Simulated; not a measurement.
# CeRu3B2, a composed functional: a self-consistent calculation at fixed positions

Program: an electronic-structure code (development build), plane waves with its own PAW datasets. The cell is a known structure type with other elements put in, at an estimated volume. It was generated, and needn't be a real material.

## Input

Lengths are in Å, energies in eV and positions fractional. Keys for the starting density, mixing and convergence are left out.

```yaml
crystal:
  lattice:
    - [5.662883, 0.0, 0.0]
    - [-2.831441, 4.904201, 0.0]
    - [0.0, 0.0, 3.108649]
  atoms:
    - { symbol: Ce, position: [0.0, 0.0, 0.0] }
    - { symbol: Ru, position: [0.5, 0.0, 0.5] }
    - { symbol: Ru, position: [0.5, 0.5, 0.5] }
    - { symbol: Ru, position: [0.0, 0.5, 0.5] }
    - { symbol: B, position: [0.3333, 0.6667, 0.0] }
    - { symbol: B, position: [0.6666, 0.3333, 0.0] }
kpoints:
  mp_grid: { grid: [2, 2, 4], shift: [0, 0, 0] }
magnetization:
  spin_polarized: false
scf:
  occupations: { method: fermi_dirac }
hamiltonian:
  pseudopotentials: { kind: paw }
  xc:
    exchange: pbe
    correlation: pbe
    exx: { coeff: 0.41, omega: 0.316 }
basis:
  ecutwfc: 420
```

## Result

The hybrid ran on the mesh above. Its free energy and density were then corrected to a 4×4×6 mesh, by adding the change that a PBE run showed between the two meshes.

- Free energy: -24540.6795 eV per cell, -4090.1133 eV per atom (its zero depends on the PAW datasets)
- Valence electrons: 66
- k-points at the start of the run: 9
- Spin: not polarised

Electrons near each atom are the smooth valence density's integral over a sphere (radii in Å: Ce 1.40, Ru 1.40, B 1.15). The spheres may overlap, only waves up to 11 Å⁻¹ are summed, and the values aren't ionic charges.

| Atom | Electrons |
|---|---|
| Ce 1 | 9.15 |
| Ru 2 | 15.36 |
| Ru 3 | 15.36 |
| Ru 4 | 15.36 |
| B 5 | 2.89 |
| B 6 | 2.89 |

Long-wave Fourier components of the smooth valence density, as its integral over the cell times exp(-iG·r), in electrons:

| h k l | d, Å | Re | Im |
|---|---|---|---|
| 0 1 0 | 4.904 | -7.38 | 0.00 |
| 1 0 0 | 4.904 | -7.38 | 0.00 |
| 1 -1 0 | 4.904 | -7.38 | 0.00 |
| 0 0 1 | 3.109 | -22.4 | 0.00 |
| 1 1 0 | 2.831 | -3.06 | 0.00 |
| 1 -2 0 | 2.831 | -3.06 | 0.00 |
| 2 -1 0 | 2.831 | -3.06 | 0.00 |
| 0 1 1 | 2.626 | 10.7 | 0.00 |
| 0 1 -1 | 2.626 | 10.7 | 0.00 |
| 1 0 1 | 2.626 | 10.7 | 0.00 |
| 1 0 -1 | 2.626 | 10.7 | 0.00 |
| 1 -1 1 | 2.626 | 10.7 | 0.00 |
| 1 -1 -1 | 2.626 | 10.7 | 0.00 |
| 0 2 0 | 2.452 | 25.0 | 0.00 |

This state isn't known to be the ground state.
